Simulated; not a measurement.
# NbF6Li2, PBE: a self-consistent calculation at fixed positions

Program: an electronic-structure code (development build), plane waves with its own PAW datasets. The cell is strained, with displaced atoms. It was generated, and needn't be a real material.

## Input

Lengths are in Å, energies in eV and positions fractional. Keys for the starting density, mixing and convergence are left out.

```yaml
crystal:
  lattice:
    - [2.548443, 4.438384, -0.013282]
    - [-2.415399, 4.361571, 0.101489]
    - [-0.106765, 0.047374, 4.552035]
  atoms:
    - { symbol: Nb, position: [0.00978, 0.005557, 0.99234] }
    - { symbol: F, position: [0.334397, 0.675228, 0.255772] }
    - { symbol: F, position: [0.007056, 0.325042, 0.272692] }
    - { symbol: F, position: [0.681886, 0.004155, 0.25369] }
    - { symbol: F, position: [0.991308, 0.654758, 0.741886] }
    - { symbol: F, position: [0.670067, 0.331232, 0.748229] }
    - { symbol: F, position: [0.35494, 0.984017, 0.748717] }
    - { symbol: Li, position: [0.341735, 0.335974, 0.516114] }
    - { symbol: Li, position: [0.656296, 0.662122, 0.482073] }
kpoints:
  mp_grid: { grid: [4, 4, 4], shift: [0.0, 0.0, 0.0] }
magnetization:
  spin_polarized: false
scf:
  occupations: { method: fermi_dirac }
  lower_state_search: "off"
hamiltonian:
  pseudopotentials: { kind: paw }
  xc: pbe
basis:
  ecutwfc: 420
```

## Result

- Free energy: -9821.6237 eV per cell, -1091.2915 eV per atom (its zero depends on the PAW datasets)
- Energy extrapolated to zero smearing: -9821.5015 eV per cell
- Valence electrons: 61
- k-points at the start of the run: 36
- Spin: not polarised

Electrons near each atom are the smooth valence density's integral over a sphere (radii in Å: Nb 1.40, F 0.96, Li 1.40). The spheres may overlap, only waves up to 11 Å⁻¹ are summed, and the values aren't ionic charges.

| Atom | Electrons |
|---|---|
| Nb 1 | 11.47 |
| F 2 | 6.75 |
| F 3 | 6.72 |
| F 4 | 6.72 |
| F 5 | 6.70 |
| F 6 | 6.76 |
| F 7 | 6.73 |
| Li 8 | 3.48 |
| Li 9 | 3.64 |

Long-wave Fourier components of the smooth valence density, as its integral over the cell times exp(-iG·r), in electrons:

| h k l | d, Å | Re | Im |
|---|---|---|---|
| 0 0 1 | 4.548 | 2.97 | 0.47 |
| 1 1 0 | 4.398 | 6.78 | -1.31 |
| 1 0 0 | 4.378 | 6.43 | 0.36 |
| 0 1 0 | 4.262 | 6.74 | -0.11 |
| 1 0 -1 | 3.204 | 8.58 | 0.22 |
| 1 1 1 | 3.196 | 8.95 | -1.38 |
| 0 1 1 | 3.192 | 9.34 | -0.42 |
| 1 1 -1 | 3.128 | 8.79 | 0.88 |
| 1 0 1 | 3.107 | 7.63 | -0.92 |
| 0 1 -1 | 3.034 | 9.13 | 0.64 |
| 2 1 0 | 2.559 | -7.24 | 0.02 |
| 1 2 0 | 2.490 | -3.86 | -0.81 |
| 1 -1 0 | 2.479 | -6.52 | 0.93 |
| 0 0 2 | 2.274 | -19.1 | 1.66 |

This state isn't known to be the ground state.
